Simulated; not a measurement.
# BV2F8K3, PBE: a self-consistent calculation at fixed positions

Program: an electronic-structure code (development build), plane waves with its own PAW datasets. The cell is a known structure type with other elements put in, at an estimated volume. It was generated, and needn't be a real material.

## Input

Lengths are in Å, energies in eV and positions fractional. Keys for the starting density, mixing and convergence are left out.

```yaml
crystal:
  lattice:
    - [5.902341, 0.0, 0.0]
    - [-2.951171, 5.111581, 0.0]
    - [0.0, 0.0, 7.632649]
  atoms:
    - { symbol: B, position: [0.0, 0.0, 0.5] }
    - { symbol: V, position: [0.6667, 0.3333, 0.7479] }
    - { symbol: V, position: [0.3333, 0.6667, 0.2521] }
    - { symbol: F, position: [0.6667, 0.3333, 0.9581] }
    - { symbol: F, position: [0.3333, 0.6667, 0.0419] }
    - { symbol: F, position: [0.3506, 0.1753, 0.6723] }
    - { symbol: F, position: [0.8247, 0.1753, 0.6723] }
    - { symbol: F, position: [0.8247, 0.6494, 0.6723] }
    - { symbol: F, position: [0.1753, 0.3506, 0.3277] }
    - { symbol: F, position: [0.1753, 0.8247, 0.3277] }
    - { symbol: F, position: [0.6494, 0.8247, 0.3277] }
    - { symbol: K, position: [0.6667, 0.3333, 0.2941] }
    - { symbol: K, position: [0.3333, 0.6667, 0.7059] }
    - { symbol: K, position: [0.0, 0.0, 0.0] }
kpoints:
  mp_grid: { grid: [4, 4, 3], shift: [0.0, 0.0, 0.0] }
magnetization:
  spin_polarized: false
scf:
  occupations: { method: fermi_dirac }
  lower_state_search: "off"
hamiltonian:
  pseudopotentials: { kind: paw }
  xc: pbe
basis:
  ecutwfc: 420
```

## Result

- Free energy: -17057.7325 eV per cell, -1218.4095 eV per atom (its zero depends on the PAW datasets)
- Energy extrapolated to zero smearing: -17057.4554 eV per cell
- Valence electrons: 112
- k-points at the start of the run: 17
- Spin: not polarised

Electrons near each atom are the smooth valence density's integral over a sphere (radii in Å: B 1.15, V 1.40, F 0.96, K 1.40). The spheres may overlap, only waves up to 11 Å⁻¹ are summed, and the values aren't ionic charges.

| Atom | Electrons |
|---|---|
| B 1 | 2.06 |
| V 2 | 15.49 |
| V 3 | 15.49 |
| F 4 | 6.87 |
| F 5 | 6.87 |
| F 6 | 6.78 |
| F 7 | 6.78 |
| F 8 | 6.78 |
| F 9 | 6.78 |
| F 10 | 6.78 |
| F 11 | 6.78 |
| K 12 | 7.84 |
| K 13 | 7.84 |
| K 14 | 7.81 |

Long-wave Fourier components of the smooth valence density, as its integral over the cell times exp(-iG·r), in electrons:

| h k l | d, Å | Re | Im |
|---|---|---|---|
| 0 0 1 | 7.633 | -5.35 | 0.00 |
| 0 1 0 | 5.112 | -10.9 | 0.00 |
| 1 0 0 | 5.112 | -10.9 | 0.00 |
| 1 -1 0 | 5.112 | -10.9 | 0.00 |
| 0 1 1 | 4.247 | 18.8 | 0.00 |
| 0 1 -1 | 4.247 | -21.8 | 0.00 |
| 1 0 1 | 4.247 | -21.8 | 0.00 |
| 1 0 -1 | 4.247 | 18.8 | 0.00 |
| 1 -1 1 | 4.247 | 18.8 | 0.00 |
| 1 -1 -1 | 4.247 | -21.8 | 0.00 |
| 0 0 2 | 3.816 | -31.6 | 0.00 |
| 0 1 2 | 3.058 | 12.7 | 0.00 |
| 0 1 -2 | 3.058 | 12.4 | 0.00 |
| 1 0 2 | 3.058 | 12.4 | 0.00 |

This state isn't known to be the ground state.
